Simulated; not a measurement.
# F6AsK, B3LYP5: a self-consistent calculation at fixed positions

Program: an electronic-structure code (development build), plane waves with its own PAW datasets. The cell is strained, with displaced atoms. It was generated, and needn't be a real material.

## Input

Lengths are in Å, energies in eV and positions fractional. Keys for the starting density, mixing and convergence are left out.

```yaml
crystal:
  lattice:
    - [3.780037, 2.226827, 2.463499]
    - [-3.771039, 2.210576, 2.464084]
    - [-0.009574, -4.420439, 2.448862]
  atoms:
    - { symbol: F, position: [0.229506, 0.28202, 0.910617] }
    - { symbol: F, position: [0.925626, 0.283732, 0.251751] }
    - { symbol: F, position: [0.279135, 0.891316, 0.226599] }
    - { symbol: F, position: [0.065408, 0.773189, 0.742876] }
    - { symbol: F, position: [0.734677, 0.748053, 0.054795] }
    - { symbol: F, position: [0.779771, 0.086362, 0.747165] }
    - { symbol: As, position: [0.000574, 0.987402, 0.023698] }
    - { symbol: K, position: [0.434489, 0.539348, 0.442386] }
kpoints:
  mp_grid: { grid: [2, 2, 2], shift: [0, 0, 0] }
magnetization:
  spin_polarized: false
scf:
  occupations: { method: fermi_dirac, width: 0.0647 }
hamiltonian:
  pseudopotentials: { kind: paw }
  xc: b3lyp5
basis:
  ecutwfc: 420
```

## Result

The hybrid ran on the mesh above. Its free energy and density were then corrected to a 4×4×4 mesh, by adding the change that a BLYP run showed between the two meshes.

- Free energy: -11264.9522 eV per cell, -1408.1190 eV per atom (its zero depends on the PAW datasets)
- Valence electrons: 66
- k-points at the start of the run: 8
- Spin: not polarised

Electrons near each atom are the smooth valence density's integral over a sphere (radii in Å: F 0.96, As 1.40, K 1.40). The spheres may overlap, only waves up to 11 Å⁻¹ are summed, and the values aren't ionic charges.

| Atom | Electrons |
|---|---|
| F 1 | 6.69 |
| F 2 | 6.70 |
| F 3 | 6.75 |
| F 4 | 6.78 |
| F 5 | 6.77 |
| F 6 | 6.75 |
| As 7 | 16.18 |
| K 8 | 7.82 |

Long-wave Fourier components of the smooth valence density, as its integral over the cell times exp(-iG·r), in electrons:

| h k l | d, Å | Re | Im |
|---|---|---|---|
| 0 0 1 | 4.923 | 17.5 | -2.70 |
| 1 0 0 | 4.914 | 17.7 | -2.47 |
| 0 1 0 | 4.904 | 14.1 | 3.42 |
| 1 0 -1 | 3.826 | 17.9 | -1.49 |
| 0 1 -1 | 3.811 | 14.8 | -2.14 |
| 1 -1 0 | 3.776 | 15.2 | 5.93 |
| 1 1 0 | 3.230 | 14.9 | 0.09 |
| 0 1 1 | 3.214 | 15.0 | 2.88 |
| 1 0 1 | 3.211 | 12.0 | 4.71 |
| 1 1 -1 | 3.032 | 14.1 | 0.56 |
| 1 -1 -1 | 3.001 | 13.7 | -4.46 |
| 1 -1 1 | 2.991 | 15.8 | 0.07 |
| 0 0 2 | 2.462 | -2.08 | -0.39 |
| 1 1 1 | 2.459 | -20.4 | -2.31 |

This state isn't known to be the ground state.
